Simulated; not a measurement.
# VSr11O12, PBEsol +U: a self-consistent calculation at fixed positions

Program: an electronic-structure code (development build), plane waves with its own PAW datasets. The cell is a crystal's, with a point defect. It was generated, and needn't be a real material.

## Input

Lengths are in Å, energies in eV and positions fractional. Keys for the starting density, mixing and convergence are left out.

```yaml
crystal:
  lattice:
    - [0.0, 5.14156236, 5.14156236]
    - [5.14156236, 0.0, 5.14156236]
    - [7.71234354, 7.71234354, 0.0]
  atoms:
    - { symbol: V, position: [0.0, 0.0, 0.0], spin: 3.0 }
    - { symbol: Sr, position: [0.0, 0.0, 0.333333333] }
    - { symbol: Sr, position: [0.0, 0.0, 0.666666667] }
    - { symbol: Sr, position: [0.0, 0.5, 0.0] }
    - { symbol: Sr, position: [0.0, 0.5, 0.333333333] }
    - { symbol: Sr, position: [0.0, 0.5, 0.666666667] }
    - { symbol: Sr, position: [0.5, 0.0, 0.0] }
    - { symbol: Sr, position: [0.5, 0.0, 0.333333333] }
    - { symbol: Sr, position: [0.5, 0.0, 0.666666667] }
    - { symbol: Sr, position: [0.5, 0.5, 0.0] }
    - { symbol: Sr, position: [0.5, 0.5, 0.333333333] }
    - { symbol: Sr, position: [0.5, 0.5, 0.666666667] }
    - { symbol: O, position: [0.25, 0.25, 0.166666667] }
    - { symbol: O, position: [0.25, 0.25, 0.5] }
    - { symbol: O, position: [0.25, 0.25, 0.833333333] }
    - { symbol: O, position: [0.25, 0.75, 0.166666667] }
    - { symbol: O, position: [0.25, 0.75, 0.5] }
    - { symbol: O, position: [0.25, 0.75, 0.833333333] }
    - { symbol: O, position: [0.75, 0.25, 0.166666667] }
    - { symbol: O, position: [0.75, 0.25, 0.5] }
    - { symbol: O, position: [0.75, 0.25, 0.833333333] }
    - { symbol: O, position: [0.75, 0.75, 0.166666667] }
    - { symbol: O, position: [0.75, 0.75, 0.5] }
    - { symbol: O, position: [0.75, 0.75, 0.833333333] }
kpoints:
  mp_grid: { grid: [3, 3, 2], shift: [0.5, 0.5, 0.5] }
magnetization:
  spin_polarized: true
scf:
  occupations: { method: fermi_dirac, width: 0.0576 }
hamiltonian:
  pseudopotentials: { kind: paw }
  xc: pbesol
  hubbard:
    projectors: all-electron-ortho-atomic
    sites: [{ species: V, l: d, u_eff: 2.01 }]
basis:
  ecutwfc: 420
```

## Result

- Free energy: -48061.4434 eV per cell, -2002.5601 eV per atom (its zero depends on the PAW datasets)
- Energy extrapolated to zero smearing: -48061.4434 eV per cell
- Valence electrons: 195
- k-points at the start of the run: 6
- Spin: collinear
- Total spin moment of the cell: about 3.0 μB

Electrons near each atom are the smooth valence density's integral over a sphere (radii in Å: V 1.40, Sr 1.40, O 0.95). The spheres may overlap, only waves up to 11 Å⁻¹ are summed, and the values aren't ionic charges. The spin moments are the program's own, from other spheres that don't overlap.

| Atom | Electrons | Spin moment, μB |
|---|---|---|
| V 1 | 11.48 | 2.55 |
| Sr 2 | 8.15 | 0.00 |
| Sr 3 | 8.15 | 0.00 |
| Sr 4 | 8.15 | 0.00 |
| Sr 5 | 8.15 | 0.00 |
| Sr 6 | 8.15 | 0.00 |
| Sr 7 | 8.15 | 0.00 |
| Sr 8 | 8.15 | 0.00 |
| Sr 9 | 8.15 | 0.00 |
| Sr 10 | 8.15 | 0.00 |
| Sr 11 | 8.15 | 0.00 |
| Sr 12 | 8.15 | 0.00 |
| O 13 | 5.61 | 0.00 |
| O 14 | 5.61 | 0.00 |
| O 15 | 5.57 | -0.02 |
| O 16 | 5.57 | -0.02 |
| O 17 | 5.61 | 0.00 |
| O 18 | 5.57 | -0.02 |
| O 19 | 5.57 | -0.02 |
| O 20 | 5.61 | 0.00 |
| O 21 | 5.57 | -0.02 |
| O 22 | 5.57 | -0.02 |
| O 23 | 5.61 | 0.00 |
| O 24 | 5.61 | 0.00 |

Eigenvalues of the Hubbard occupation matrices (spin up; spin down):

- V 1 3d: 0.15 0.15 0.99 0.99 0.99; 0.03 0.03 0.03 0.09 0.09

Long-wave Fourier components of the smooth valence density, as its integral over the cell times exp(-iG·r), in electrons:

| h k l | d, Å | Re | Im |
|---|---|---|---|
| 0 0 1 | 8.905 | 3.22 | 0.00 |
| 1 1 1 | 6.297 | 3.37 | 0.00 |
| 0 1 0 | 5.937 | 3.42 | 0.00 |
| 0 1 1 | 5.937 | 3.35 | 0.00 |
| 1 0 0 | 5.937 | 3.42 | 0.00 |
| 1 0 1 | 5.937 | 3.35 | 0.00 |
| 1 1 0 | 5.142 | 3.37 | 0.00 |
| 1 1 2 | 5.142 | 3.49 | 0.00 |
| 0 0 2 | 4.453 | 3.59 | 0.00 |
| 0 1 2 | 4.320 | 3.45 | 0.00 |
| 1 0 2 | 4.320 | 3.45 | 0.00 |
| 0 1 -1 | 4.320 | 3.56 | 0.00 |
| 1 0 -1 | 4.320 | 3.56 | 0.00 |
| 1 1 3 | 3.636 | 3.60 | 0.00 |

This state isn't known to be the ground state.
